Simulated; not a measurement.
# Pr2O2I2, PBE +U: a self-consistent calculation at fixed positions

Program: an electronic-structure code (development build), plane waves with its own PAW datasets. The cell is a known structure type with other elements put in, then strained and with its atoms displaced. It was generated, and needn't be a real material.

## Input

Lengths are in Å, energies in eV and positions fractional. Keys for the starting density, mixing and convergence are left out.

```yaml
crystal:
  lattice:
    - [4.311983, -0.029416, -0.022798]
    - [-0.029416, 4.334897, 0.007394]
    - [-0.038325, 0.01243, 7.302531]
  atoms:
    - { symbol: Pr, position: [0.986946, 0.459693, 0.167416], spin: 2.0 }
    - { symbol: Pr, position: [0.522803, 0.009529, 0.819117], spin: 2.0 }
    - { symbol: O, position: [0.995495, 0.984746, 0.997109] }
    - { symbol: O, position: [0.505705, 0.450236, 0.98765] }
    - { symbol: I, position: [0.014058, 0.51592, 0.599279] }
    - { symbol: I, position: [0.492225, 0.988992, 0.384114] }
kpoints:
  mp_grid: { grid: [4, 4, 3], shift: [0.0, 0.0, 0.0] }
magnetization:
  spin_polarized: true
scf:
  occupations: { method: fermi_dirac }
hamiltonian:
  pseudopotentials: { kind: paw }
  xc: pbe
  hubbard:
    sites: [{ species: Pr, l: f, u_eff: 2.21 }]
    projectors: all-electron-ortho-atomic
basis:
  ecutwfc: 420
```

## Result

- Free energy: -30038.3440 eV per cell, -5006.3907 eV per atom (its zero depends on the PAW datasets)
- Energy extrapolated to zero smearing: -30038.3439 eV per cell
- Valence electrons: 72
- k-points at the start of the run: 26
- Spin: collinear
- Total spin moment of the cell: about 4.0 μB

Electrons near each atom are the smooth valence density's integral over a sphere (radii in Å: Pr 1.40, O 0.95, I 1.40). The spheres may overlap, only waves up to 11 Å⁻¹ are summed, and the values aren't ionic charges. The spin moments are the program's own, from other spheres that don't overlap.

| Atom | Electrons | Spin moment, μB |
|---|---|---|
| Pr 1 | 10.31 | 1.91 |
| Pr 2 | 10.36 | 1.88 |
| O 3 | 5.61 | -0.04 |
| O 4 | 5.62 | -0.04 |
| I 5 | 15.22 | -0.02 |
| I 6 | 15.22 | -0.02 |

Long-wave Fourier components of the smooth valence density, as its integral over the cell times exp(-iG·r), in electrons:

| h k l | d, Å | Re | Im |
|---|---|---|---|
| 0 0 1 | 7.302 | -2.33 | -0.26 |
| 0 1 0 | 4.335 | 0.54 | -1.54 |
| 1 0 0 | 4.311 | 0.02 | 0.44 |
| 0 1 1 | 3.733 | -0.66 | -6.27 |
| 1 0 -1 | 3.730 | 0.04 | 0.53 |
| 0 1 -1 | 3.722 | 1.80 | -1.21 |
| 1 0 1 | 3.696 | -0.39 | 4.18 |
| 0 0 2 | 3.651 | 6.97 | 0.81 |
| 1 -1 0 | 3.078 | -23.3 | -0.33 |
| 1 1 0 | 3.036 | -22.2 | 1.82 |
| 1 -1 -1 | 2.846 | 18.2 | -2.17 |
| 1 -1 1 | 2.826 | 19.5 | -0.31 |
| 1 1 -1 | 2.809 | 23.0 | -0.16 |
| 1 0 -2 | 2.801 | 3.21 | 26.4 |

This state isn't known to be the ground state. An open f shell has many self-consistent states, and a run often ends in a higher one.
